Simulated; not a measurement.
# Ga2Ru2, PBE: a self-consistent calculation at fixed positions

Program: an electronic-structure code (development build), plane waves with its own PAW datasets. The cell is strained, with displaced atoms. It was generated, and needn't be a real material.

## Input

Lengths are in Å, energies in eV and positions fractional. Keys for the starting density, mixing and convergence are left out.

```yaml
crystal:
  lattice:
    - [2.889223, 0.05432, -3.181461]
    - [-0.045264, 3.220931, -0.099584]
    - [2.842311, -0.144848, 3.134549]
  atoms:
    - { symbol: Ga, position: [0.999331, 0.005705, 0.001892] }
    - { symbol: Ga, position: [0.498071, 0.999344, 0.496758] }
    - { symbol: Ru, position: [0.996177, 0.484734, 0.488664] }
    - { symbol: Ru, position: [0.494962, 0.489216, 0.99197] }
kpoints:
  mp_grid: { grid: [4, 6, 4], shift: [0.5, 0.5, 0.0] }
magnetization:
  spin_polarized: false
scf:
  occupations: { method: fermi_dirac }
  lower_state_search: "off"
hamiltonian:
  pseudopotentials: { kind: paw }
  xc: pbe
basis:
  ecutwfc: 420
```

## Result

- Free energy: -19324.1911 eV per cell, -4831.0478 eV per atom (its zero depends on the PAW datasets)
- Energy extrapolated to zero smearing: -19324.1353 eV per cell
- Valence electrons: 58
- k-points at the start of the run: 48
- Spin: not polarised

Electrons near each atom are the smooth valence density's integral over a sphere (radii in Å: Ga 1.40, Ru 1.40). The spheres may overlap, only waves up to 11 Å⁻¹ are summed, and the values aren't ionic charges.

| Atom | Electrons |
|---|---|
| Ga 1 | 12.35 |
| Ga 2 | 12.35 |
| Ru 3 | 15.21 |
| Ru 4 | 15.21 |

Long-wave Fourier components of the smooth valence density, as the integral over the cell of the density times exp(-iG·r), in electrons:

| h k l | d, Å | Re | Im |
|---|---|---|---|
| 1 0 0 | 4.277 | 0.00 | -0.18 |
| 0 0 1 | 4.205 | 0.02 | -0.60 |
| 0 1 0 | 3.215 | -1.69 | -2.00 |
| 1 0 -1 | 3.153 | -1.58 | 0.75 |
| 1 0 1 | 2.865 | -0.71 | -1.43 |
| 1 1 0 | 2.595 | 0.02 | -0.58 |
| 1 -1 0 | 2.546 | 0.01 | 0.56 |
| 0 1 1 | 2.478 | -0.06 | -0.20 |
| 1 1 -1 | 2.325 | 30.0 | 0.52 |
| 1 -1 -1 | 2.184 | 27.9 | -1.22 |
| 1 -1 1 | 2.172 | 27.9 | 0.50 |
| 2 0 0 | 2.138 | 27.3 | 0.95 |
| 1 1 1 | 2.107 | 26.7 | 2.07 |
| 0 0 2 | 2.103 | 26.7 | 1.63 |

This state isn't known to be the ground state.
